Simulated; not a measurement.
# Ni3S4Sb4, PBE: a self-consistent calculation at fixed positions

Program: an electronic-structure code (development build), plane waves with its own PAW datasets. The cell is a crystal's, with a point defect. It was generated, and needn't be a real material.

## Input

Lengths are in Å, energies in eV and positions fractional. Keys for the starting density, mixing and convergence are left out.

```yaml
crystal:
  lattice:
    - [6.019389, -0.05665, -0.006807]
    - [-0.05665, 6.127207, -0.012434]
    - [-0.006807, -0.012434, 5.95516]
  atoms:
    - { symbol: Ni, position: [0.970243, 0.985891, 0.924197] }
    - { symbol: Ni, position: [0.545445, 0.017313, 0.48466] }
    - { symbol: Ni, position: [0.512513, 0.510432, 0.98392] }
    - { symbol: S, position: [0.411966, 0.405688, 0.419394] }
    - { symbol: S, position: [0.126475, 0.592016, 0.93802] }
    - { symbol: S, position: [0.933918, 0.159705, 0.587559] }
    - { symbol: S, position: [0.567226, 0.888685, 0.098308] }
    - { symbol: Sb, position: [0.624469, 0.658726, 0.593327] }
    - { symbol: Sb, position: [0.889535, 0.37052, 0.120489] }
    - { symbol: Sb, position: [0.175089, 0.857736, 0.384292] }
    - { symbol: Sb, position: [0.370088, 0.098377, 0.83903] }
  symmetry: { detect: false, time_reversal: true }
kpoints:
  mp_grid: { grid: [3, 3, 3], shift: [0.0, 0.5, 0.0] }
magnetization:
  spin_polarized: true
scf:
  occupations: { method: gaussian, width: 0.0113 }
  lower_state_search: "off"
hamiltonian:
  pseudopotentials: { kind: paw }
  xc: pbe
total_charge: -1
basis:
  ecutwfc: 420
```

## Result

- Free energy: -47054.0026 eV per cell, -4277.6366 eV per atom (its zero depends on the PAW datasets)
- Energy extrapolated to zero smearing: -47054.0024 eV per cell
- Valence electrons: 139
- k-points at the start of the run: 14
- Spin: collinear, with every site's spin moment under 0.01 μB

Electrons near each atom are the smooth valence density's integral over a sphere (radii in Å: Ni 1.38, S 1.32, Sb 1.40). The spheres may overlap, only waves up to 11 Å⁻¹ are summed, and the values aren't ionic charges.

| Atom | Electrons |
|---|---|
| Ni 1 | 17.59 |
| Ni 2 | 18.00 |
| Ni 3 | 17.66 |
| S 4 | 5.45 |
| S 5 | 5.51 |
| S 6 | 5.32 |
| S 7 | 5.47 |
| Sb 8 | 13.36 |
| Sb 9 | 13.25 |
| Sb 10 | 13.04 |
| Sb 11 | 13.28 |

Long-wave Fourier components of the smooth valence density, as its integral over the cell times exp(-iG·r), in electrons:

| h k l | d, Å | Re | Im |
|---|---|---|---|
| 0 1 0 | 6.126 | 17.4 | 3.67 |
| 1 0 0 | 6.019 | -19.0 | 3.51 |
| 0 0 1 | 5.955 | 10.7 | 7.60 |
| 1 -1 0 | 4.334 | 8.39 | -5.25 |
| 0 1 -1 | 4.279 | -18.4 | -19.5 |
| 0 1 1 | 4.261 | -16.5 | -2.16 |
| 1 1 0 | 4.254 | 13.2 | -14.3 |
| 1 0 -1 | 4.238 | 17.4 | 6.86 |
| 1 0 1 | 4.228 | 17.3 | -6.19 |
| 1 -1 1 | 3.506 | 22.6 | 20.9 |
| 1 -1 -1 | 3.502 | 20.1 | -21.9 |
| 1 1 -1 | 3.469 | 24.0 | 2.30 |
| 1 1 1 | 3.454 | 20.9 | -5.56 |
| 0 2 0 | 3.063 | 39.0 | -1.03 |

This state isn't known to be the ground state.
